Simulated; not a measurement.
# Fe2In4Se8, PBE: a self-consistent calculation at fixed positions

Program: an electronic-structure code (development build), plane waves with its own PAW datasets. The cell is a slab in vacuum. It was generated, and needn't be a real material.

## Input

Lengths are in Å, energies in eV and positions fractional. Keys for the starting density, mixing and convergence are left out.

```yaml
crystal:
  lattice:
    - [13.148295, 0.0, 0.0]
    - [2.271953, -7.297145, 0.0]
    - [0.0, 0.0, 14.542107]
  atoms:
    - { symbol: Fe, position: [0.084428, 0.06914, 0.040789] }
    - { symbol: Fe, position: [0.72787, 0.238816, 0.008249] }
    - { symbol: In, position: [0.410348, 0.677485, 0.026165] }
    - { symbol: In, position: [0.840118, 0.489043, 0.223656] }
    - { symbol: In, position: [0.332326, 0.910226, 0.222692] }
    - { symbol: In, position: [0.639728, 0.788301, 0.130648] }
    - { symbol: Se, position: [0.750904, 0.466042, 0.069472] }
    - { symbol: Se, position: [0.49133, 0.610113, 0.160294] }
    - { symbol: Se, position: [0.271907, 0.450253, 0.074261] }
    - { symbol: Se, position: [0.259847, 0.94135, 0.091607] }
    - { symbol: Se, position: [0.768459, 0.972741, 0.107025] }
    - { symbol: Se, position: [0.524737, 0.03363, 0.206077] }
    - { symbol: Se, position: [0.984352, 0.592735, 0.166299] }
    - { symbol: Se, position: [0.993776, 0.084105, 0.177097] }
kpoints:
  mp_grid: { grid: [2, 3, 1], shift: [0.0, 0.0, 0.0] }
magnetization:
  spin_polarized: false
scf:
  occupations: { method: fermi_dirac }
  lower_state_search: "off"
hamiltonian:
  pseudopotentials: { kind: paw }
  xc: pbe
basis:
  ecutwfc: 420
```

## Result

- Free energy: -75091.3160 eV per cell, -5363.6654 eV per atom (its zero depends on the PAW datasets)
- Energy extrapolated to zero smearing: -75090.8956 eV per cell
- Valence electrons: 212
- k-points at the start of the run: 4
- Spin: not polarised

Electrons near each atom are the smooth valence density's integral over a sphere (radii in Å: Fe 1.40, In 1.40, Se 1.40). The spheres may overlap, only waves up to 11 Å⁻¹ are summed, and the values aren't ionic charges.

| Atom | Electrons |
|---|---|
| Fe 1 | 15.25 |
| Fe 2 | 15.59 |
| In 3 | 11.67 |
| In 4 | 11.49 |
| In 5 | 11.71 |
| In 6 | 11.69 |
| Se 7 | 15.32 |
| Se 8 | 15.20 |
| Se 9 | 14.62 |
| Se 10 | 15.43 |
| Se 11 | 14.87 |
| Se 12 | 14.99 |
| Se 13 | 14.80 |
| Se 14 | 14.77 |

Long-wave Fourier components of the smooth valence density, as its integral over the cell times exp(-iG·r), in electrons:

| h k l | d, Å | Re | Im |
|---|---|---|---|
| 0 0 1 | 14.542 | 137 | -129 |
| 1 0 0 | 12.554 | -7.76 | 13.8 |
| 1 0 1 | 9.503 | 4.82 | 12.5 |
| 1 0 -1 | 9.503 | -12.2 | 3.60 |
| 1 1 0 | 7.325 | 19.5 | -44.2 |
| 0 1 0 | 7.297 | 13.6 | 13.0 |
| 0 0 2 | 7.271 | 8.39 | -129 |
| 1 1 1 | 6.542 | 0.62 | -15.8 |
| 1 1 -1 | 6.542 | 58.0 | -32.8 |
| 0 1 1 | 6.522 | 23.7 | -9.84 |
| 0 1 -1 | 6.522 | -13.6 | 14.2 |
| 1 0 2 | 6.292 | 8.28 | -1.32 |
| 1 0 -2 | 6.292 | -5.45 | -3.94 |
| 2 0 0 | 6.277 | -14.5 | 12.4 |

This state isn't known to be the ground state.
